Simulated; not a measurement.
# S2Au2, a composed functional: a self-consistent calculation at fixed positions

Program: an electronic-structure code (development build), plane waves with its own PAW datasets. The cell is a slab in vacuum. It was generated, and needn't be a real material.

## Input

Lengths are in Å, energies in eV and positions fractional. Keys for the starting density, mixing and convergence are left out.

```yaml
crystal:
  lattice:
    - [6.388897, 0.0, 0.0]
    - [-1.215907, 3.546508, 0.0]
    - [0.0, 0.0, 15.291185]
  atoms:
    - { symbol: S, position: [0.024249, 0.594038, 0.140017] }
    - { symbol: S, position: [0.559093, 0.909177, 0.109591] }
    - { symbol: Au, position: [0.941448, 0.090366, 0.035147] }
    - { symbol: Au, position: [0.264382, 0.323871, 0.131327] }
kpoints:
  mp_grid: { grid: [3, 5, 1], shift: [0.5, 0.5, 0.0] }
magnetization:
  spin_polarized: false
scf:
  occupations: { method: fermi_dirac, width: 0.09 }
  lower_state_search: "off"
hamiltonian:
  pseudopotentials: { kind: paw }
  xc: { exchange: { slater: 0.38, rpbe: 0.62 }, correlation: lyp }
basis:
  ecutwfc: 420
```

## Result

- Free energy: -27770.3966 eV per cell, -6942.5992 eV per atom (its zero depends on the PAW datasets)
- Energy extrapolated to zero smearing: -27770.3763 eV per cell
- Valence electrons: 50
- k-points at the start of the run: 8
- Spin: not polarised

Electrons near each atom are the smooth valence density's integral over a sphere (radii in Å: S 1.32, Au 1.40). The spheres may overlap, only waves up to 11 Å⁻¹ are summed, and the values aren't ionic charges.

| Atom | Electrons |
|---|---|
| S 1 | 5.57 |
| S 2 | 5.14 |
| Au 3 | 17.87 |
| Au 4 | 18.14 |

Long-wave Fourier components of the smooth valence density, as its integral over the cell times exp(-iG·r), in electrons:

| h k l | d, Å | Re | Im |
|---|---|---|---|
| 0 0 1 | 15.291 | 38.9 | -25.9 |
| 0 0 2 | 7.646 | 14.4 | -35.2 |
| 1 0 0 | 6.044 | 14.1 | -9.47 |
| 1 0 1 | 5.620 | 3.30 | -7.42 |
| 1 0 -1 | 5.620 | 23.3 | -1.39 |
| 0 0 3 | 5.097 | -5.89 | -25.5 |
| 1 0 2 | 4.741 | -0.45 | 1.57 |
| 1 0 -2 | 4.741 | 23.4 | 11.5 |
| 1 0 3 | 3.896 | 5.11 | 8.61 |
| 1 0 -3 | 3.896 | 14.4 | 20.8 |
| 0 0 4 | 3.823 | -11.3 | -8.66 |
| 1 -1 0 | 3.613 | 15.3 | 17.0 |
| 0 1 0 | 3.546 | 5.31 | -15.3 |
| 1 -1 1 | 3.516 | 19.0 | 7.58 |

This state isn't known to be the ground state.
